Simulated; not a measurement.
# Sc3NIn, a composed functional: a self-consistent calculation at fixed positions

Program: an electronic-structure code (development build), plane waves with its own PAW datasets. The cell is a crystal's, with a point defect. It was generated, and needn't be a real material.

## Input

Lengths are in Å, energies in eV and positions fractional. Keys for the starting density, mixing and convergence are left out.

```yaml
crystal:
  lattice:
    - [4.425607, 0.02138, -0.016929]
    - [0.02138, 4.475452, -0.054523]
    - [-0.016929, -0.054523, 4.436841]
  atoms:
    - { symbol: Sc, position: [0.039655, 0.010622, 0.993879] }
    - { symbol: "N", position: [0.515888, 0.476987, 0.529589] }
    - { symbol: Sc, position: [0.446092, 0.54262, 0.080744] }
    - { symbol: In, position: [0.032675, 0.555706, 0.5259] }
    - { symbol: Sc, position: [0.501651, 0.012914, 0.546389] }
kpoints:
  mp_grid: { grid: [4, 4, 4], shift: [0.0, 0.5, 0.5] }
magnetization:
  spin_polarized: false
scf:
  occupations: { method: fermi_dirac }
  lower_state_search: "off"
hamiltonian:
  pseudopotentials: { kind: paw }
  xc: { exchange: r2scan, correlation: pbesol }
basis:
  ecutwfc: 500
```

## Result

- Free energy: -12439.9879 eV per cell, -2487.9976 eV per atom (its zero depends on the PAW datasets)
- Energy extrapolated to zero smearing: -12439.8971 eV per cell
- Valence electrons: 51
- k-points at the start of the run: 32
- Spin: not polarised

Electrons near each atom are the smooth valence density's integral over a sphere (radii in Å: Sc 1.40, N 1.02, In 1.40). The spheres may overlap, only waves up to 11 Å⁻¹ are summed, and the values aren't ionic charges.

| Atom | Electrons |
|---|---|
| Sc 1 | 9.62 |
| N 2 | 4.99 |
| Sc 3 | 9.86 |
| In 4 | 11.81 |
| Sc 5 | 9.78 |

Long-wave Fourier components of the smooth valence density, as its integral over the cell times exp(-iG·r), in electrons:

| h k l | d, Å | Re | Im |
|---|---|---|---|
| 0 1 0 | 4.474 | -5.02 | 3.83 |
| 0 0 1 | 4.436 | -6.39 | 1.03 |
| 1 0 0 | 4.425 | -2.58 | -6.39 |
| 0 1 -1 | 3.189 | 4.94 | -3.92 |
| 1 1 0 | 3.161 | 3.12 | 3.42 |
| 1 0 -1 | 3.145 | 3.89 | -4.38 |
| 1 -1 0 | 3.132 | 0.80 | -0.05 |
| 1 0 1 | 3.121 | 2.22 | -0.38 |
| 0 1 1 | 3.112 | 6.19 | 2.81 |
| 1 1 -1 | 2.602 | 18.2 | -1.02 |
| 1 -1 1 | 2.573 | 19.9 | -0.24 |
| 1 1 1 | 2.547 | 16.9 | -9.62 |
| 1 -1 -1 | 2.544 | 15.7 | 7.76 |
| 0 2 0 | 2.237 | 20.1 | -6.58 |

This state isn't known to be the ground state.
